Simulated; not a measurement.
# Ti2Te4, LDA: a self-consistent calculation at fixed positions

Program: an electronic-structure code (development build), plane waves with its own PAW datasets. The cell is strained, with displaced atoms. It was generated, and needn't be a real material.

## Input

Lengths are in Å, energies in eV and positions fractional. Keys for the starting density, mixing and convergence are left out.

```yaml
crystal:
  lattice:
    - [5.516731, 3.169612, -0.016751]
    - [-1.857781, 3.202296, 0.002157]
    - [-0.016387, -0.005144, 6.401449]
  atoms:
    - { symbol: Ti, position: [0.000499, 0.019609, 0.002226] }
    - { symbol: Ti, position: [0.514199, 0.494027, 0.979183] }
    - { symbol: Te, position: [0.176395, 0.443147, 0.269032] }
    - { symbol: Te, position: [0.671327, 0.990564, 0.248516] }
    - { symbol: Te, position: [0.320135, 0.023895, 0.751871] }
    - { symbol: Te, position: [0.846028, 0.438003, 0.749763] }
kpoints:
  mp_grid: { grid: [3, 5, 3], shift: [0.0, 0.0, 0.5] }
magnetization:
  spin_polarized: false
scf:
  occupations: { method: fermi_dirac }
  lower_state_search: "off"
hamiltonian:
  pseudopotentials: { kind: paw }
  xc: lda
basis:
  ecutwfc: 420
```

## Result

- Free energy: -32213.1498 eV per cell, -5368.8583 eV per atom (its zero depends on the PAW datasets)
- Energy extrapolated to zero smearing: -32213.1136 eV per cell
- Valence electrons: 88
- k-points at the start of the run: 23
- Spin: not polarised

Electrons near each atom are the smooth valence density's integral over a sphere (radii in Å: Ti 1.40, Te 1.40). The spheres may overlap, only waves up to 11 Å⁻¹ are summed, and the values aren't ionic charges.

| Atom | Electrons |
|---|---|
| Ti 1 | 11.23 |
| Ti 2 | 11.07 |
| Te 3 | 14.18 |
| Te 4 | 14.23 |
| Te 5 | 14.29 |
| Te 6 | 14.32 |

Long-wave Fourier components of the smooth valence density, as its integral over the cell times exp(-iG·r), in electrons:

| h k l | d, Å | Re | Im |
|---|---|---|---|
| 0 0 1 | 6.401 | 19.5 | 1.30 |
| 1 0 0 | 6.362 | 1.61 | -0.43 |
| 1 0 -1 | 4.524 | -1.43 | 1.30 |
| 1 0 1 | 4.501 | 0.15 | 2.83 |
| 0 1 0 | 3.702 | 1.35 | -10.4 |
| 0 1 1 | 3.206 | 3.82 | -2.09 |
| 1 -1 0 | 3.206 | -1.17 | 3.91 |
| 0 1 -1 | 3.203 | -1.06 | 0.23 |
| 0 0 2 | 3.201 | -24.4 | 4.13 |
| 1 1 0 | 3.194 | -4.82 | -4.12 |
| 2 0 0 | 3.181 | -6.04 | -0.69 |
| 1 -1 -1 | 2.870 | -17.0 | 3.50 |
| 1 0 -2 | 2.865 | -2.77 | 2.27 |
| 1 -1 1 | 2.862 | 44.6 | -5.69 |

This state isn't known to be the ground state.
